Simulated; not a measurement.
# Sn2Ir2, a composed functional: a self-consistent calculation at fixed positions

Program: an electronic-structure code (development build), plane waves with its own PAW datasets. The cell is a known structure type with other elements put in, at an estimated volume. It was generated, and needn't be a real material.

## Input

Lengths are in Å, energies in eV and positions fractional. Keys for the starting density, mixing and convergence are left out.

```yaml
crystal:
  lattice:
    - [3.84035374, 0.0, 0.0]
    - [-1.92017737, 3.32584456, 0.0]
    - [0.0, 0.0, 5.35322088]
  atoms:
    - { symbol: Sn, position: [0.3333, 0.6667, 0.25] }
    - { symbol: Sn, position: [0.6666, 0.3333, 0.75] }
    - { symbol: Ir, position: [0.0, 0.0, 0.0] }
    - { symbol: Ir, position: [0.0, 0.0, 0.5] }
kpoints:
  mp_grid: { grid: [5, 5, 4], shift: [0.0, 0.0, 0.5] }
magnetization:
  spin_polarized: false
scf:
  occupations: { method: gaussian, width: 0.0134 }
hamiltonian:
  pseudopotentials: { kind: paw }
  xc:
    exchange: { pbe: { weight: 1.0, kappa: 1.156, mu: 0.2651 } }
    correlation: { pbe: 1.0 }
basis:
  ecutwfc: 420
```

## Result

- Free energy: -36169.0002 eV per cell, -9042.2501 eV per atom (its zero depends on the PAW datasets)
- Energy extrapolated to zero smearing: -36168.9998 eV per cell
- Valence electrons: 62
- k-points at the start of the run: 18
- Spin: not polarised

Electrons near each atom are the smooth valence density's integral over a sphere (radii in Å: Sn 1.40, Ir 1.40). The spheres may overlap, only waves up to 11 Å⁻¹ are summed, and the values aren't ionic charges.

| Atom | Electrons |
|---|---|
| Sn 1 | 12.73 |
| Sn 2 | 12.73 |
| Ir 3 | 16.48 |
| Ir 4 | 16.48 |

Long-wave Fourier components of the smooth valence density, as its integral over the cell times exp(-iG·r), in electrons:

| h k l | d, Å | Re | Im |
|---|---|---|---|
| 0 1 0 | 3.326 | 13.1 | 0.00 |
| 1 0 0 | 3.326 | 13.1 | 0.00 |
| 1 -1 0 | 3.326 | 13.1 | 0.00 |
| 0 1 1 | 2.825 | 13.3 | 0.00 |
| 0 1 -1 | 2.825 | -13.3 | 0.00 |
| 1 0 1 | 2.825 | -13.3 | 0.00 |
| 1 0 -1 | 2.825 | 13.3 | 0.00 |
| 1 -1 1 | 2.825 | 13.3 | 0.00 |
| 1 -1 -1 | 2.825 | -13.3 | 0.00 |
| 0 0 2 | 2.677 | 3.02 | 0.00 |
| 0 1 2 | 2.085 | 17.8 | 0.00 |
| 0 1 -2 | 2.085 | 17.8 | 0.00 |
| 1 0 2 | 2.085 | 17.8 | 0.00 |
| 1 0 -2 | 2.085 | 17.8 | 0.00 |

This state isn't known to be the ground state.
